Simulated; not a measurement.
# Ca2Ti2N4, r2SCAN: a self-consistent calculation at fixed positions

Program: an electronic-structure code (development build), plane waves with its own PAW datasets. The cell is strained, with displaced atoms. It was generated, and needn't be a real material.

## Input

Lengths are in Å, energies in eV and positions fractional. Keys for the starting density, mixing and convergence are left out.

```yaml
crystal:
  lattice:
    - [3.917863, 0.003573, 0.008709]
    - [0.00328, 3.458879, 0.026992]
    - [0.016689, 0.056342, 7.241091]
  atoms:
    - { symbol: Ca, position: [0.077336, 0.002255, 0.849851] }
    - { symbol: Ca, position: [0.577354, 0.49478, 0.151108] }
    - { symbol: Ti, position: [0.087728, 0.006116, 0.412598] }
    - { symbol: Ti, position: [0.592246, 0.505753, 0.591992] }
    - { symbol: "N", position: [0.589254, 0.005409, 0.46669] }
    - { symbol: "N", position: [0.091384, 0.497703, 0.532927] }
    - { symbol: "N", position: [0.11238, 0.99383, 0.164024] }
    - { symbol: "N", position: [0.618575, 0.506256, 0.834915] }
kpoints:
  mp_grid: { grid: [5, 5, 3], shift: [0.0, 0.0, 0.5] }
magnetization:
  spin_polarized: false
scf:
  occupations: { method: fermi_dirac }
  lower_state_search: "off"
hamiltonian:
  pseudopotentials: { kind: paw }
  xc: r2scan
basis:
  ecutwfc: 500
```

## Result

- Free energy: -10203.9780 eV per cell, -1275.4972 eV per atom (its zero depends on the PAW datasets)
- Energy extrapolated to zero smearing: -10203.9777 eV per cell
- Valence electrons: 64
- k-points at the start of the run: 38
- Spin: not polarised

Electrons near each atom are the smooth valence density's integral over a sphere (radii in Å: Ca 1.40, Ti 1.40, N 1.02). The spheres may overlap, only waves up to 11 Å⁻¹ are summed, and the values aren't ionic charges.

| Atom | Electrons |
|---|---|
| Ca 1 | 8.61 |
| Ca 2 | 8.60 |
| Ti 3 | 12.43 |
| Ti 4 | 12.47 |
| N 5 | 5.16 |
| N 6 | 5.17 |
| N 7 | 4.96 |
| N 8 | 5.00 |

Long-wave Fourier components of the smooth valence density, as its integral over the cell times exp(-iG·r), in electrons:

| h k l | d, Å | Re | Im |
|---|---|---|---|
| 0 0 1 | 7.240 | -12.3 | 0.23 |
| 1 0 0 | 3.918 | 0.21 | 0.29 |
| 0 0 2 | 3.620 | 6.40 | -0.20 |
| 0 1 0 | 3.459 | 0.00 | -0.19 |
| 1 0 1 | 3.452 | -3.60 | -1.99 |
| 1 0 -1 | 3.439 | 3.42 | 1.93 |
| 0 1 1 | 3.140 | -0.46 | -6.26 |
| 0 1 -1 | 3.102 | 0.35 | 6.55 |
| 1 0 2 | 2.665 | 6.12 | 11.9 |
| 1 0 -2 | 2.653 | -5.39 | -12.4 |
| 1 1 0 | 2.595 | 18.8 | -12.6 |
| 1 -1 0 | 2.591 | 19.2 | -12.0 |
| 0 1 2 | 2.520 | 0.76 | 17.4 |
| 0 1 -2 | 2.482 | 0.06 | -17.6 |

This state isn't known to be the ground state.
